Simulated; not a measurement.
# O6SrNb2Li2, PBE: a self-consistent calculation at fixed positions

Program: an electronic-structure code (development build), plane waves with its own PAW datasets. The cell is a crystal's, with a point defect. It was generated, and needn't be a real material.

## Input

Lengths are in Å, energies in eV and positions fractional. Keys for the starting density, mixing and convergence are left out.

```yaml
crystal:
  lattice:
    - [-2.829393, 2.842777, 0.001737]
    - [2.823344, -0.000455, 9.014237]
    - [2.824346, 2.837737, -0.000453]
  atoms:
    - { symbol: O, position: [0.711335, 0.425937, 0.288177], spin: 0.0 }
    - { symbol: Sr, position: [0.019234, 0.992324, 0.000483], spin: 0.0 }
    - { symbol: O, position: [0.484639, 0.996087, 0.504414], spin: 0.0 }
    - { symbol: Nb, position: [0.386291, 0.77399, 0.594557], spin: 1.0 }
    - { symbol: Nb, position: [0.609365, 0.229318, 0.378678], spin: 1.0 }
    - { symbol: Li, position: [0.258141, 0.498468, 0.234491], spin: 0.0 }
    - { symbol: Li, position: [0.754236, 0.504682, 0.753794], spin: 0.0 }
    - { symbol: O, position: [0.107174, 0.21988, 0.378434], spin: 0.0 }
    - { symbol: O, position: [0.411577, 0.790468, 0.104245], spin: 0.0 }
    - { symbol: O, position: [0.912016, 0.78176, 0.611146], spin: 0.0 }
    - { symbol: O, position: [0.599914, 0.20998, 0.885177], spin: 0.0 }
kpoints:
  mp_grid: { grid: [5, 2, 5], shift: [0.5, 0.5, 0.0] }
magnetization:
  spin_polarized: true
scf:
  occupations: { method: fermi_dirac }
hamiltonian:
  pseudopotentials: { kind: paw }
  xc: pbe
basis:
  ecutwfc: 420
```

## Result

- Free energy: -16473.6023 eV per cell, -1497.6002 eV per atom (its zero depends on the PAW datasets)
- Energy extrapolated to zero smearing: -16473.5673 eV per cell
- Valence electrons: 78
- k-points at the start of the run: 25
- Spin: collinear
- Total spin moment of the cell: about 1.6 μB

Electrons near each atom are the smooth valence density's integral over a sphere (radii in Å: O 0.95, Sr 1.40, Nb 1.40, Li 1.40). The spheres may overlap, only waves up to 11 Å⁻¹ are summed, and the values aren't ionic charges. The spin moments are the program's own, from other spheres that don't overlap.

| Atom | Electrons | Spin moment, μB |
|---|---|---|
| O 1 | 5.82 | 0.03 |
| Sr 2 | 8.03 | 0.00 |
| O 3 | 5.74 | 0.06 |
| Nb 4 | 11.92 | 0.32 |
| Nb 5 | 12.31 | 0.02 |
| Li 6 | 2.77 | 0.04 |
| Li 7 | 2.75 | 0.04 |
| O 8 | 5.75 | 0.00 |
| O 9 | 5.75 | -0.01 |
| O 10 | 5.75 | -0.01 |
| O 11 | 5.75 | 0.00 |

Long-wave Fourier components of the smooth valence density, as its integral over the cell times exp(-iG·r), in electrons:

| h k l | d, Å | Re | Im |
|---|---|---|---|
| 0 1 0 | 9.015 | 12.6 | -2.05 |
| 0 2 0 | 4.508 | -17.4 | 5.57 |
| 1 0 0 | 3.916 | -13.4 | 3.31 |
| 1 -1 0 | 3.914 | -13.0 | -6.81 |
| 0 0 1 | 3.909 | -12.9 | -5.89 |
| 0 1 1 | 3.908 | -12.8 | 4.35 |
| 1 1 0 | 3.337 | 10.7 | -4.49 |
| 1 -2 0 | 3.335 | 10.5 | 2.79 |
| 0 1 -1 | 3.332 | 11.7 | -4.43 |
| 0 2 1 | 3.332 | 13.0 | -2.83 |
| 0 3 0 | 3.005 | -12.0 | -3.00 |
| 1 0 1 | 2.840 | 4.71 | 1.30 |
| 1 -1 -1 | 2.827 | 4.62 | 0.63 |
| 1 1 1 | 2.709 | 3.84 | -1.54 |

This state isn't known to be the ground state.
